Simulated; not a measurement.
# Ni4In2, a composed functional: a self-consistent calculation at fixed positions

Program: an electronic-structure code (development build), plane waves with its own PAW datasets. The cell is strained, with displaced atoms. It was generated, and needn't be a real material.

## Input

Lengths are in Å, energies in eV and positions fractional. Keys for the starting density, mixing and convergence are left out.

```yaml
crystal:
  lattice:
    - [2.170473, 3.568131, -0.041562]
    - [-2.123043, 3.540748, 0.016056]
    - [-0.070467, -0.01801, 5.209037]
  atoms:
    - { symbol: Ni, position: [0.014536, 0.985649, 0.013656], spin: 2.0 }
    - { symbol: Ni, position: [0.013067, 0.024441, 0.496983], spin: 2.0 }
    - { symbol: In, position: [0.350001, 0.347715, 0.21718] }
    - { symbol: In, position: [0.681764, 0.662166, 0.748329] }
    - { symbol: Ni, position: [0.34585, 0.329931, 0.766218], spin: 2.0 }
    - { symbol: Ni, position: [0.65868, 0.66497, 0.245548], spin: 2.0 }
kpoints:
  mp_grid: { grid: [3, 3, 2], shift: [0, 0, 0] }
magnetization:
  spin_polarized: true
scf:
  occupations: { method: fermi_dirac }
hamiltonian:
  pseudopotentials: { kind: paw }
  xc:
    exchange: pbe
    correlation: pbe
    exx: { coeff: 0.114, omega: 0.138 }
basis:
  ecutwfc: 420
```

## Result

The hybrid ran on the mesh above. Its free energy and density were then corrected to a 5×5×4 mesh, by adding the change that a PBE run showed between the two meshes.

- Free energy: -34553.6546 eV per cell, -5758.9424 eV per atom (its zero depends on the PAW datasets)
- Valence electrons: 98
- k-points at the start of the run: 10
- Spin: collinear
- Total spin moment of the cell: about 0.7 μB

Electrons near each atom are the smooth valence density's integral over a sphere (radii in Å: Ni 1.38, In 1.40). The spheres may overlap, only waves up to 11 Å⁻¹ are summed, and the values aren't ionic charges. The spin moments are the program's own, from other spheres that don't overlap.

| Atom | Electrons | Spin moment, μB |
|---|---|---|
| Ni 1 | 17.76 | 0.25 |
| Ni 2 | 17.61 | 0.39 |
| In 3 | 11.99 | 0.00 |
| In 4 | 11.86 | 0.00 |
| Ni 5 | 17.98 | 0.04 |
| Ni 6 | 18.01 | 0.06 |

Long-wave Fourier components of the smooth valence density, as the integral over the cell of the density times exp(-iG·r), in electrons:

| h k l | d, Å | Re | Im |
|---|---|---|---|
| 0 0 1 | 5.207 | 4.12 | -1.56 |
| 1 0 0 | 3.695 | 4.22 | -1.46 |
| 0 1 0 | 3.653 | 5.02 | -0.87 |
| 1 1 0 | 3.554 | 8.21 | -2.48 |
| 1 0 -1 | 3.052 | -11.7 | -1.83 |
| 0 1 1 | 3.018 | 9.61 | 0.39 |
| 1 0 1 | 2.977 | 7.77 | -2.78 |
| 0 1 -1 | 2.964 | -12.9 | 1.80 |
| 1 1 -1 | 2.945 | 10.3 | 8.82 |
| 1 1 1 | 2.926 | -12.1 | 2.33 |
| 0 0 2 | 2.604 | -12.6 | -2.60 |
| 1 0 -2 | 2.156 | 38.6 | -2.01 |
| 1 -1 0 | 2.146 | 54.5 | -2.60 |
| 0 1 2 | 2.140 | 39.3 | -2.24 |

This state isn't known to be the ground state. The atoms' spin moments are those before the correction to the finer mesh.
